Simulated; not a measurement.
# Yb2Ce2Se6, PBE: a self-consistent calculation at fixed positions

Program: an electronic-structure code (development build), plane waves with its own PAW datasets. The cell is strained, with displaced atoms. It was generated, and needn't be a real material.

## Input

Lengths are in Å, energies in eV and positions fractional. Keys for the starting density, mixing and convergence are left out.

```yaml
crystal:
  lattice:
    - [4.039735, 0.007314, 0.025372]
    - [2.007992, -6.517097, 0.035041]
    - [-0.062336, 0.033827, -10.000721]
  atoms:
    - { symbol: Yb, position: [0.99685, 0.013994, 0.997727] }
    - { symbol: Yb, position: [0.982278, 0.002613, 0.504449] }
    - { symbol: Ce, position: [0.748778, 0.511572, 0.747811] }
    - { symbol: Ce, position: [0.250524, 0.494509, 0.246939] }
    - { symbol: Se, position: [0.084534, 0.82947, 0.744906] }
    - { symbol: Se, position: [0.933982, 0.1804, 0.250292] }
    - { symbol: Se, position: [0.347972, 0.284184, 0.932662] }
    - { symbol: Se, position: [0.658791, 0.709573, 0.439332] }
    - { symbol: Se, position: [0.650399, 0.709466, 0.066644] }
    - { symbol: Se, position: [0.349495, 0.285201, 0.566178] }
kpoints:
  mp_grid: { grid: [5, 3, 2], shift: [0.0, 0.5, 0.0] }
magnetization:
  spin_polarized: false
scf:
  occupations: { method: fermi_dirac }
  lower_state_search: "off"
hamiltonian:
  pseudopotentials: { kind: paw }
  xc: pbe
basis:
  ecutwfc: 420
```

## Result

- Free energy: -73573.2463 eV per cell, -7357.3246 eV per atom (its zero depends on the PAW datasets)
- Energy extrapolated to zero smearing: -73572.9317 eV per cell
- Valence electrons: 168
- k-points at the start of the run: 16
- Spin: not polarised

Electrons near each atom are the smooth valence density's integral over a sphere (radii in Å: Yb 1.40, Ce 1.40, Se 1.40). The spheres may overlap, only waves up to 11 Å⁻¹ are summed, and the values aren't ionic charges.

| Atom | Electrons |
|---|---|
| Yb 1 | 22.06 |
| Yb 2 | 22.08 |
| Ce 3 | 9.21 |
| Ce 4 | 9.22 |
| Se 5 | 15.17 |
| Se 6 | 15.16 |
| Se 7 | 15.09 |
| Se 8 | 15.06 |
| Se 9 | 15.04 |
| Se 10 | 15.08 |

Long-wave Fourier components of the smooth valence density, as its integral over the cell times exp(-iG·r), in electrons:

| h k l | d, Å | Re | Im |
|---|---|---|---|
| 0 0 1 | 10.000 | -0.73 | 1.51 |
| 0 1 0 | 6.521 | 24.0 | -2.55 |
| 0 1 -1 | 5.479 | 4.02 | -4.03 |
| 0 1 1 | 5.445 | -4.44 | -0.10 |
| 0 0 2 | 5.000 | 34.6 | -2.53 |
| 0 1 -2 | 3.981 | 29.5 | -1.05 |
| 0 1 2 | 3.955 | 32.5 | -1.53 |
| 1 0 0 | 3.863 | 30.5 | 1.43 |
| 1 1 0 | 3.855 | 23.2 | -1.55 |
| 1 0 -1 | 3.615 | -15.7 | -1.86 |
| 1 1 -1 | 3.614 | 17.2 | -4.78 |
| 1 0 1 | 3.591 | 14.6 | -2.50 |
| 1 1 1 | 3.580 | -16.9 | -1.91 |
| 0 0 3 | 3.333 | -0.33 | 2.77 |

This state isn't known to be the ground state.
